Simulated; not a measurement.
# Os3Tb3Ga9, a composed functional: a self-consistent calculation at fixed positions

Program: an electronic-structure code (development build), plane waves with its own PAW datasets. The cell matches entry 1536155 of the Crystallography Open Database, at 1.014 times its volume per atom.

## Input

Lengths are in Å, energies in eV and positions fractional. Keys for the starting density, mixing and convergence are left out.

```yaml
crystal:
  lattice:
    - [6.4369162, 0.0, 0.0]
    - [0.0, 6.4369162, 0.0]
    - [0.0, 0.0, 6.4369162]
  atoms:
    - { symbol: Os, position: [0.0, 0.5, 0.5] }
    - { symbol: Os, position: [0.5, 0.0, 0.5] }
    - { symbol: Os, position: [0.5, 0.5, 0.0] }
    - { symbol: Tb, position: [0.5, 0.0, 0.0] }
    - { symbol: Tb, position: [0.0, 0.5, 0.0] }
    - { symbol: Tb, position: [0.0, 0.0, 0.5] }
    - { symbol: Ga, position: [0.0, 0.0, 0.0] }
    - { symbol: Ga, position: [0.29015, 0.29015, 0.29015] }
    - { symbol: Ga, position: [0.70985, 0.29015, 0.29015] }
    - { symbol: Ga, position: [0.70985, 0.70985, 0.29015] }
    - { symbol: Ga, position: [0.29015, 0.70985, 0.29015] }
    - { symbol: Ga, position: [0.29015, 0.70985, 0.70985] }
    - { symbol: Ga, position: [0.70985, 0.70985, 0.70985] }
    - { symbol: Ga, position: [0.70985, 0.29015, 0.70985] }
    - { symbol: Ga, position: [0.29015, 0.29015, 0.70985] }
kpoints:
  mp_grid: { grid: [3, 3, 3], shift: [0.5, 0.5, 0.5] }
magnetization:
  spin_polarized: false
scf:
  occupations: { method: fermi_dirac, width: 0.0208 }
hamiltonian:
  pseudopotentials: { kind: paw }
  xc: { exchange: r2scan, correlation: pbesol }
basis:
  ecutwfc: 500
```

## Result

- Free energy: -98285.7806 eV per cell, -6552.3854 eV per atom (its zero depends on the PAW datasets)
- Energy extrapolated to zero smearing: -98285.7706 eV per cell
- Valence electrons: 222
- k-points at the start of the run: 14 (the crystal's symmetry wasn't imposed)
- Spin: not polarised

Electrons near each atom are the smooth valence density's integral over a sphere (radii in Å: Os 1.40, Tb 1.40, Ga 1.40). The spheres may overlap, only waves up to 11 Å⁻¹ are summed, and the values aren't ionic charges.

| Atom | Electrons |
|---|---|
| Os 1 | 14.91 |
| Os 2 | 14.91 |
| Os 3 | 14.91 |
| Tb 4 | 16.81 |
| Tb 5 | 16.81 |
| Tb 6 | 16.81 |
| Ga 7 | 11.89 |
| Ga 8 | 12.26 |
| Ga 9 | 12.26 |
| Ga 10 | 12.26 |
| Ga 11 | 12.26 |
| Ga 12 | 12.26 |
| Ga 13 | 12.26 |
| Ga 14 | 12.26 |
| Ga 15 | 12.26 |

Long-wave Fourier components of the smooth valence density, as its integral over the cell times exp(-iG·r), in electrons:

| h k l | d, Å | Re | Im |
|---|---|---|---|
| 0 0 1 | 6.437 | -9.18 | 0.00 |
| 0 1 0 | 6.437 | -9.18 | 0.00 |
| 1 0 0 | 6.437 | -9.18 | 0.00 |
| 0 1 1 | 4.552 | -11.1 | 0.00 |
| 0 1 -1 | 4.552 | -11.1 | 0.00 |
| 1 0 1 | 4.552 | -11.1 | 0.00 |
| 1 0 -1 | 4.552 | -11.1 | 0.00 |
| 1 1 0 | 4.552 | -11.1 | 0.00 |
| 1 -1 0 | 4.552 | -11.1 | 0.00 |
| 1 1 1 | 3.716 | 1.98 | 0.00 |
| 1 1 -1 | 3.716 | 1.98 | 0.00 |
| 1 -1 1 | 3.716 | 1.98 | 0.00 |
| 1 -1 -1 | 3.716 | 1.90 | 0.00 |
| 0 0 2 | 3.219 | 9.08 | 0.00 |

This state isn't known to be the ground state.
